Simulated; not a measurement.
# Sb, r2SCAN: a self-consistent calculation at fixed positions

Program: an electronic-structure code (development build), plane waves with its own PAW datasets. The system is an isolated atom, molecule or cluster in a periodic box.

## Input

Lengths are in Å, energies in eV and positions fractional. Keys for the starting density, mixing and convergence are left out.

```yaml
crystal:
  lattice:
    - [10.011443, 0.0, 0.0]
    - [0.0, 10.932422, 0.0]
    - [0.0, 0.0, 10.146998]
  atoms:
    - { symbol: Sb, position: [0.932464, 0.339046, 0.068326] }
kpoints:
  mp_grid: { grid: [1, 1, 1], shift: [0.0, 0.0, 0.0] }
magnetization:
  spin_polarized: false
scf:
  occupations: { method: fermi_dirac }
  lower_state_search: "off"
hamiltonian:
  pseudopotentials: { kind: paw }
  xc: r2scan
basis:
  ecutwfc: 500
```

## Result

- Free energy: -6495.0011 eV per cell, -6495.0011 eV per atom (its zero depends on the PAW datasets)
- Energy extrapolated to zero smearing: -6494.7931 eV per cell
- Valence electrons: 15
- k-points at the start of the run: 1
- Spin: not polarised

Electrons near each atom are the smooth valence density's integral over a sphere (radii in Å: Sb 1.40). The spheres may overlap, only waves up to 11 Å⁻¹ are summed, and the values aren't ionic charges.

| Atom | Electrons |
|---|---|
| Sb 1 | 12.78 |

Long-wave Fourier components of the smooth valence density, as its integral over the cell times exp(-iG·r), in electrons:

| h k l | d, Å | Re | Im |
|---|---|---|---|
| 0 1 0 | 10.932 | -7.55 | -12.1 |
| 0 0 1 | 10.147 | 12.8 | -5.88 |
| 1 0 0 | 10.011 | 12.8 | 5.80 |
| 0 1 1 | 7.437 | -11.2 | -7.39 |
| 0 1 -1 | 7.437 | -1.74 | -13.3 |
| 1 1 0 | 7.383 | -1.81 | -13.3 |
| 1 -1 0 | 7.383 | -11.2 | 7.43 |
| 1 0 1 | 7.127 | 13.3 | -0.07 |
| 1 0 -1 | 7.127 | 8.75 | 10.0 |
| 1 1 1 | 5.970 | -6.80 | -10.7 |
| 1 1 -1 | 5.970 | 3.68 | -12.2 |
| 1 -1 1 | 5.970 | -6.69 | 10.8 |
| 1 -1 -1 | 5.970 | -12.5 | 2.00 |
| 0 2 0 | 5.466 | -5.39 | 11.1 |

This state isn't known to be the ground state.
